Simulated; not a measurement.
# F6Rb2Cu, r2SCAN: a self-consistent calculation at fixed positions

Program: an electronic-structure code (development build), plane waves with its own PAW datasets. The cell is a known structure type with other elements put in, at an estimated volume. It was generated, and needn't be a real material.

## Input

Lengths are in Å, energies in eV and positions fractional. Keys for the starting density, mixing and convergence are left out.

```yaml
crystal:
  lattice:
    - [0.0, 4.296334, 4.296334]
    - [4.296334, 0.0, 4.296334]
    - [4.296334, 4.296334, 0.0]
  atoms:
    - { symbol: F, position: [0.805, 0.195, 0.195] }
    - { symbol: F, position: [0.195, 0.805, 0.195] }
    - { symbol: F, position: [0.195, 0.805, 0.805] }
    - { symbol: F, position: [0.805, 0.195, 0.805] }
    - { symbol: F, position: [0.195, 0.195, 0.805] }
    - { symbol: F, position: [0.805, 0.805, 0.195] }
    - { symbol: Rb, position: [0.25, 0.25, 0.25] }
    - { symbol: Rb, position: [0.75, 0.75, 0.75] }
    - { symbol: Cu, position: [0.0, 0.0, 0.0], spin: 1.0 }
kpoints:
  mp_grid: { grid: [4, 4, 4], shift: [0.0, 0.0, 0.0] }
magnetization:
  spin_polarized: true
scf:
  occupations: { method: tetrahedron }
hamiltonian:
  pseudopotentials: { kind: paw }
  xc: r2scan
basis:
  ecutwfc: 500
```

## Result

- Free energy: -18046.4910 eV per cell, -2005.1657 eV per atom (its zero depends on the PAW datasets)
- Valence electrons: 79
- k-points at the start of the run: 8
- Spin: collinear
- Total spin moment of the cell: about 1.0 μB

Electrons near each atom are the smooth valence density's integral over a sphere (radii in Å: F 0.96, Rb 1.40, Cu 1.40). The spheres may overlap, only waves up to 11 Å⁻¹ are summed, and the values aren't ionic charges. The spin moments are the program's own, from other spheres that don't overlap.

| Atom | Electrons | Spin moment, μB |
|---|---|---|
| F 1 | 6.80 | 0.06 |
| F 2 | 6.80 | 0.06 |
| F 3 | 6.80 | 0.06 |
| F 4 | 6.80 | 0.06 |
| F 5 | 6.80 | 0.06 |
| F 6 | 6.80 | 0.06 |
| Rb 7 | 7.49 | 0.00 |
| Rb 8 | 7.49 | 0.00 |
| Cu 9 | 23.40 | 0.60 |

Long-wave Fourier components of the smooth valence density, as its integral over the cell times exp(-iG·r), in electrons:

| h k l | d, Å | Re | Im |
|---|---|---|---|
| 0 0 1 | 4.961 | 29.8 | 0.00 |
| 0 1 0 | 4.961 | 29.8 | 0.00 |
| 1 0 0 | 4.961 | 29.8 | 0.00 |
| 1 1 1 | 4.961 | 29.8 | 0.00 |
| 0 1 1 | 4.296 | 19.7 | 0.00 |
| 1 0 1 | 4.296 | 19.7 | 0.00 |
| 1 1 0 | 4.296 | 19.7 | 0.00 |
| 0 1 -1 | 3.038 | 16.7 | 0.00 |
| 1 0 -1 | 3.038 | 16.7 | 0.00 |
| 1 1 2 | 3.038 | 16.7 | 0.00 |
| 1 2 1 | 3.038 | 16.7 | 0.00 |
| 1 -1 0 | 3.038 | 16.7 | 0.00 |
| 2 1 1 | 3.038 | 16.7 | 0.00 |
| 0 1 2 | 2.591 | 11.3 | 0.00 |

This state isn't known to be the ground state.
